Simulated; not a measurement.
# CoO3Sr, r2SCAN: a self-consistent calculation at fixed positions

Program: an electronic-structure code (development build), plane waves with its own PAW datasets. The cell is a known structure type with other elements put in, at an estimated volume. It was generated, and needn't be a real material.

## Input

Lengths are in Å, energies in eV and positions fractional. Keys for the starting density, mixing and convergence are left out.

```yaml
crystal:
  lattice:
    - [3.87797653, 0.0, 0.0]
    - [0.0, 3.87797653, 0.0]
    - [0.0, 0.0, 3.87797653]
  atoms:
    - { symbol: Co, position: [0.5, 0.5, 0.5] }
    - { symbol: O, position: [0.5, 0.5, 0.0] }
    - { symbol: O, position: [0.0, 0.5, 0.5] }
    - { symbol: O, position: [0.5, 0.0, 0.5] }
    - { symbol: Sr, position: [0.0, 0.0, 0.0] }
kpoints:
  mp_grid: { grid: [5, 5, 5], shift: [0.5, 0.5, 0.5] }
magnetization:
  spin_polarized: false
scf:
  occupations: { method: fermi_dirac }
  lower_state_search: "off"
hamiltonian:
  pseudopotentials: { kind: paw }
  xc: r2scan
basis:
  ecutwfc: 500
```

## Result

- Free energy: -10393.6833 eV per cell, -2078.7367 eV per atom (its zero depends on the PAW datasets)
- Energy extrapolated to zero smearing: -10393.5855 eV per cell
- Valence electrons: 45
- k-points at the start of the run: 10
- Spin: not polarised

Electrons near each atom are the smooth valence density's integral over a sphere (radii in Å: Co 1.39, O 0.95, Sr 1.40). The spheres may overlap, only waves up to 11 Å⁻¹ are summed, and the values aren't ionic charges.

| Atom | Electrons |
|---|---|
| Co 1 | 17.47 |
| O 2 | 5.64 |
| O 3 | 5.64 |
| O 4 | 5.64 |
| Sr 5 | 8.03 |

Long-wave Fourier components of the smooth valence density, as its integral over the cell times exp(-iG·r), in electrons:

| h k l | d, Å | Re | Im |
|---|---|---|---|
| 0 0 1 | 3.878 | -12.8 | 0.00 |
| 0 1 0 | 3.878 | -12.8 | 0.00 |
| 1 0 0 | 3.878 | -12.8 | 0.00 |
| 0 1 1 | 2.742 | 11.7 | 0.00 |
| 0 1 -1 | 2.742 | 11.7 | 0.00 |
| 1 0 1 | 2.742 | 11.7 | 0.00 |
| 1 0 -1 | 2.742 | 11.7 | 0.00 |
| 1 1 0 | 2.742 | 11.7 | 0.00 |
| 1 -1 0 | 2.742 | 11.7 | 0.00 |
| 1 1 1 | 2.239 | 3.00 | 0.00 |
| 1 1 -1 | 2.239 | 3.00 | 0.00 |
| 1 -1 1 | 2.239 | 3.00 | 0.00 |
| 1 -1 -1 | 2.239 | 3.00 | 0.00 |
| 0 0 2 | 1.939 | 20.0 | 0.00 |

This state isn't known to be the ground state.
